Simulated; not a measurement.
# P2Rb2Ta2, r2SCANh: a self-consistent calculation at fixed positions

Program: an electronic-structure code (development build), plane waves with its own PAW datasets. The cell is a known structure type with other elements put in, at an estimated volume. It was generated, and needn't be a real material.

## Input

Lengths are in Å, energies in eV and positions fractional. Keys for the starting density, mixing and convergence are left out.

```yaml
crystal:
  lattice:
    - [4.377083, 0.0, 0.0]
    - [0.0, 4.377083, 0.0]
    - [0.0, 0.0, 8.935181]
  atoms:
    - { symbol: P, position: [0.0, 0.5, 0.15] }
    - { symbol: P, position: [0.5, 0.0, 0.85] }
    - { symbol: Rb, position: [0.0, 0.5, 0.655] }
    - { symbol: Rb, position: [0.5, 0.0, 0.345] }
    - { symbol: Ta, position: [0.0, 0.0, 0.0] }
    - { symbol: Ta, position: [0.5, 0.5, 0.0] }
kpoints:
  mp_grid: { grid: [3, 3, 1], shift: [0, 0, 0] }
magnetization:
  spin_polarized: false
scf:
  occupations: { method: methfessel_paxton, width: 0.1104 }
hamiltonian:
  pseudopotentials: { kind: paw }
  xc: r2scanh
basis:
  ecutwfc: 500
```

## Result

The hybrid ran on the mesh above. Its free energy and density were then corrected to a 4×4×2 mesh, by adding the change that an r2SCAN run showed between the two meshes.

- Free energy: -27960.8908 eV per cell, -4660.1485 eV per atom (its zero depends on the PAW datasets)
- Valence electrons: 54
- k-points at the start of the run: 3
- Spin: not polarised

Electrons near each atom are the smooth valence density's integral over a sphere (radii in Å: P 1.39, Rb 1.40, Ta 1.40). The spheres may overlap, only waves up to 11 Å⁻¹ are summed, and the values aren't ionic charges.

| Atom | Electrons |
|---|---|
| P 1 | 4.76 |
| P 2 | 4.76 |
| Rb 3 | 7.49 |
| Rb 4 | 7.49 |
| Ta 5 | 11.16 |
| Ta 6 | 11.16 |

Long-wave Fourier components of the smooth valence density, as its integral over the cell times exp(-iG·r), in electrons:

| h k l | d, Å | Re | Im |
|---|---|---|---|
| 0 0 1 | 8.935 | 20.3 | 0.00 |
| 0 0 2 | 4.468 | 11.9 | 0.00 |
| 0 1 1 | 3.931 | 0.00 | -4.45 |
| 0 1 -1 | 3.931 | 0.00 | 4.45 |
| 1 0 1 | 3.931 | 0.00 | 4.45 |
| 1 0 -1 | 3.931 | 0.00 | -4.45 |
| 0 1 2 | 3.127 | 0.00 | 11.8 |
| 0 1 -2 | 3.127 | 0.00 | -11.8 |
| 1 0 2 | 3.127 | 0.00 | -11.8 |
| 1 0 -2 | 3.127 | 0.00 | 11.8 |
| 1 1 0 | 3.095 | 0.77 | 0.00 |
| 1 -1 0 | 3.095 | 0.77 | 0.00 |
| 0 0 3 | 2.978 | 17.9 | 0.00 |
| 1 1 1 | 2.925 | 15.2 | 0.00 |

This state isn't known to be the ground state.
